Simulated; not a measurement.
# AgNMn3, PBE: a self-consistent calculation at fixed positions

Program: an electronic-structure code (development build), plane waves with its own PAW datasets. The cell matches entry 1509463 of the Crystallography Open Database, at 0.988 times its volume per atom.

## Input

Lengths are in Å, energies in eV and positions fractional. Keys for the starting density, mixing and convergence are left out.

```yaml
crystal:
  lattice:
    - [4.003784, 0.0, 0.0]
    - [0.0, 4.003784, 0.0]
    - [0.0, 0.0, 4.003784]
  atoms:
    - { symbol: Ag, position: [0.0, 0.0, 0.0] }
    - { symbol: "N", position: [0.5, 0.5, 0.5] }
    - { symbol: Mn, position: [0.0, 0.5, 0.5] }
    - { symbol: Mn, position: [0.5, 0.0, 0.5] }
    - { symbol: Mn, position: [0.5, 0.5, 0.0] }
kpoints:
  mp_grid: { grid: [5, 5, 5], shift: [0.5, 0.5, 0.5] }
magnetization:
  spin_polarized: false
scf:
  occupations: { method: fermi_dirac }
  lower_state_search: "off"
hamiltonian:
  pseudopotentials: { kind: paw }
  xc: pbe
basis:
  ecutwfc: 420
```

## Result

- Free energy: -19669.7652 eV per cell, -3933.9530 eV per atom (its zero depends on the PAW datasets)
- Energy extrapolated to zero smearing: -19669.6052 eV per cell
- Valence electrons: 69
- k-points at the start of the run: 10
- Spin: not polarised

Electrons near each atom are the smooth valence density's integral over a sphere (radii in Å: Ag 1.40, N 1.02, Mn 1.40). The spheres may overlap, only waves up to 11 Å⁻¹ are summed, and the values aren't ionic charges.

| Atom | Electrons |
|---|---|
| Ag 1 | 18.19 |
| N 2 | 5.02 |
| Mn 3 | 14.67 |
| Mn 4 | 14.67 |
| Mn 5 | 14.67 |

Long-wave Fourier components of the smooth valence density, as its integral over the cell times exp(-iG·r), in electrons:

| h k l | d, Å | Re | Im |
|---|---|---|---|
| 0 0 1 | 4.004 | -1.00 | 0.00 |
| 0 1 0 | 4.004 | -1.00 | 0.00 |
| 1 0 0 | 4.004 | -1.00 | 0.00 |
| 0 1 1 | 2.831 | 5.19 | 0.00 |
| 0 1 -1 | 2.831 | 5.19 | 0.00 |
| 1 0 1 | 2.831 | 5.19 | 0.00 |
| 1 0 -1 | 2.831 | 5.19 | 0.00 |
| 1 1 0 | 2.831 | 5.19 | 0.00 |
| 1 -1 0 | 2.831 | 5.19 | 0.00 |
| 1 1 1 | 2.312 | 33.0 | 0.00 |
| 1 1 -1 | 2.312 | 33.0 | 0.00 |
| 1 -1 1 | 2.312 | 33.0 | 0.00 |
| 1 -1 -1 | 2.312 | 33.0 | 0.00 |
| 0 0 2 | 2.002 | 32.8 | 0.00 |

This state isn't known to be the ground state.
